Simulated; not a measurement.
# NaCoZr2F11, r2SCAN: a self-consistent calculation at fixed positions

Program: an electronic-structure code (development build), plane waves with its own PAW datasets. The cell is strained, with displaced atoms. It was generated, and needn't be a real material.

## Input

Lengths are in Å, energies in eV and positions fractional. Keys for the starting density, mixing and convergence are left out.

```yaml
crystal:
  lattice:
    - [4.517422, 3.282786, 0.015946]
    - [4.429697, -3.164462, 0.117271]
    - [3.281772, 0.149521, -6.803928]
  atoms:
    - { symbol: Na, position: [0.984283, 0.009985, 0.996917] }
    - { symbol: Co, position: [0.004258, 0.992319, 0.504748] }
    - { symbol: Zr, position: [0.507956, 0.522512, 0.761882] }
    - { symbol: Zr, position: [0.530698, 0.479855, 0.222792] }
    - { symbol: F, position: [0.554061, 0.455753, 0.50281] }
    - { symbol: F, position: [0.328538, 0.709266, 0.000742] }
    - { symbol: F, position: [0.659249, 0.367836, 0.994173] }
    - { symbol: F, position: [0.248354, 0.251832, 0.34324] }
    - { symbol: F, position: [0.741828, 0.761266, 0.640697] }
    - { symbol: F, position: [0.288652, 0.244845, 0.854512] }
    - { symbol: F, position: [0.729349, 0.763229, 0.112473] }
    - { symbol: F, position: [0.224358, 0.784483, 0.696423] }
    - { symbol: F, position: [0.183116, 0.781008, 0.313262] }
    - { symbol: F, position: [0.809297, 0.165216, 0.320475] }
    - { symbol: F, position: [0.839497, 0.207246, 0.689613] }
kpoints:
  mp_grid: { grid: [4, 4, 3], shift: [0.5, 0.5, 0.5] }
magnetization:
  spin_polarized: false
scf:
  occupations: { method: fermi_dirac }
  lower_state_search: "off"
hamiltonian:
  pseudopotentials: { kind: paw }
  xc: r2scan
basis:
  ecutwfc: 500
```

## Result

- Free energy: -23935.0796 eV per cell, -1595.6720 eV per atom (its zero depends on the PAW datasets)
- Energy extrapolated to zero smearing: -23934.9832 eV per cell
- Valence electrons: 127
- k-points at the start of the run: 24
- Spin: not polarised

Electrons near each atom are the smooth valence density's integral over a sphere (radii in Å: Na 1.40, Co 1.39, Zr 1.40, F 0.96). The spheres may overlap, only waves up to 11 Å⁻¹ are summed, and the values aren't ionic charges.

| Atom | Electrons |
|---|---|
| Na 1 | 8.62 |
| Co 2 | 16.94 |
| Zr 3 | 10.77 |
| Zr 4 | 10.54 |
| F 5 | 6.83 |
| F 6 | 6.82 |
| F 7 | 6.93 |
| F 8 | 6.75 |
| F 9 | 6.81 |
| F 10 | 6.75 |
| F 11 | 6.78 |
| F 12 | 6.84 |
| F 13 | 6.76 |
| F 14 | 6.80 |
| F 15 | 6.79 |

Long-wave Fourier components of the smooth valence density, as its integral over the cell times exp(-iG·r), in electrons:

| h k l | d, Å | Re | Im |
|---|---|---|---|
| 0 0 1 | 6.849 | -7.32 | 1.97 |
| 1 0 0 | 5.073 | -0.38 | 3.54 |
| 0 1 0 | 5.020 | 2.12 | 0.88 |
| 1 0 1 | 4.789 | -13.9 | -2.02 |
| 0 1 1 | 4.598 | -13.4 | 1.88 |
| 1 1 1 | 4.395 | -5.40 | -1.40 |
| 1 1 0 | 4.058 | 54.0 | -2.88 |
| 0 1 -1 | 3.659 | -8.31 | 3.19 |
| 1 0 -1 | 3.610 | -13.5 | 0.50 |
| 0 0 2 | 3.425 | 4.30 | -0.97 |
| 1 1 2 | 3.421 | 8.23 | -0.95 |
| 1 0 2 | 3.315 | 36.6 | 6.14 |
| 1 -1 0 | 3.222 | 35.8 | -2.31 |
| 0 1 2 | 3.202 | 37.4 | 3.24 |

This state isn't known to be the ground state.
